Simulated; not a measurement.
# K2Al2F8Si, r2SCAN: a self-consistent calculation at fixed positions

Program: an electronic-structure code (development build), plane waves with its own PAW datasets. The cell is a crystal's, with a point defect. It was generated, and needn't be a real material.

## Input

Lengths are in Å, energies in eV and positions fractional. Keys for the starting density, mixing and convergence are left out.

```yaml
crystal:
  lattice:
    - [5.032522, -0.009638, 0.00541]
    - [-0.009638, 5.021269, 0.001064]
    - [0.006606, 0.001299, 6.140768]
  atoms:
    - { symbol: K, position: [0.979386, 0.503013, 0.49706] }
    - { symbol: K, position: [0.501642, 0.027658, 0.488421] }
    - { symbol: Al, position: [0.982215, 0.996603, 0.028631] }
    - { symbol: Al, position: [0.480914, 0.481221, 0.974868] }
    - { symbol: F, position: [0.999895, 0.002512, 0.278699] }
    - { symbol: F, position: [0.469373, 0.479236, 0.682908] }
    - { symbol: F, position: [0.994623, 0.971634, 0.713415] }
    - { symbol: F, position: [0.500841, 0.537748, 0.27899] }
    - { symbol: F, position: [0.310479, 0.817189, 0.020806] }
    - { symbol: F, position: [0.167771, 0.312401, 0.969658] }
    - { symbol: F, position: [0.714089, 0.230575, 0.982803] }
    - { symbol: F, position: [0.783518, 0.685738, 0.023244] }
    - { symbol: Si, position: [0.181824, 0.772508, 0.820769] }
kpoints:
  mp_grid: { grid: [4, 4, 3], shift: [0.5, 0.5, 0.5] }
magnetization:
  spin_polarized: false
scf:
  occupations: { method: methfessel_paxton, width: 0.0658 }
  lower_state_search: "off"
hamiltonian:
  pseudopotentials: { kind: paw }
  xc: r2scan
basis:
  ecutwfc: 500
```

## Result

- Free energy: -11283.2160 eV per cell, -867.9397 eV per atom (its zero depends on the PAW datasets)
- Energy extrapolated to zero smearing: -11283.2165 eV per cell
- Valence electrons: 84
- k-points at the start of the run: 24
- Spin: not polarised

Electrons near each atom are the smooth valence density's integral over a sphere (radii in Å: K 1.40, Al 1.40, F 0.96, Si 1.40). The spheres may overlap, only waves up to 11 Å⁻¹ are summed, and the values aren't ionic charges.

| Atom | Electrons |
|---|---|
| K 1 | 7.93 |
| K 2 | 7.94 |
| Al 3 | 5.65 |
| Al 4 | 4.61 |
| F 5 | 6.89 |
| F 6 | 6.81 |
| F 7 | 6.96 |
| F 8 | 6.78 |
| F 9 | 7.09 |
| F 10 | 6.85 |
| F 11 | 6.88 |
| F 12 | 6.86 |
| Si 13 | 8.31 |

Long-wave Fourier components of the smooth valence density, as its integral over the cell times exp(-iG·r), in electrons:

| h k l | d, Å | Re | Im |
|---|---|---|---|
| 0 0 1 | 6.141 | 9.37 | 1.68 |
| 1 0 0 | 5.032 | 1.65 | -1.32 |
| 0 1 0 | 5.021 | -1.41 | 2.67 |
| 1 0 1 | 3.897 | 5.63 | 1.67 |
| 1 0 -1 | 3.888 | -0.82 | -1.59 |
| 0 1 1 | 3.888 | 2.11 | 0.39 |
| 0 1 -1 | 3.886 | -2.46 | 1.62 |
| 1 -1 0 | 3.561 | 8.61 | -1.32 |
| 1 1 0 | 3.548 | 12.5 | -1.24 |
| 1 -1 1 | 3.082 | 3.22 | 0.18 |
| 1 -1 -1 | 3.079 | 1.06 | 2.51 |
| 1 1 1 | 3.074 | -0.95 | -3.91 |
| 0 0 2 | 3.070 | 12.1 | -0.48 |
| 1 1 -1 | 3.070 | 9.33 | -4.80 |

This state isn't known to be the ground state.
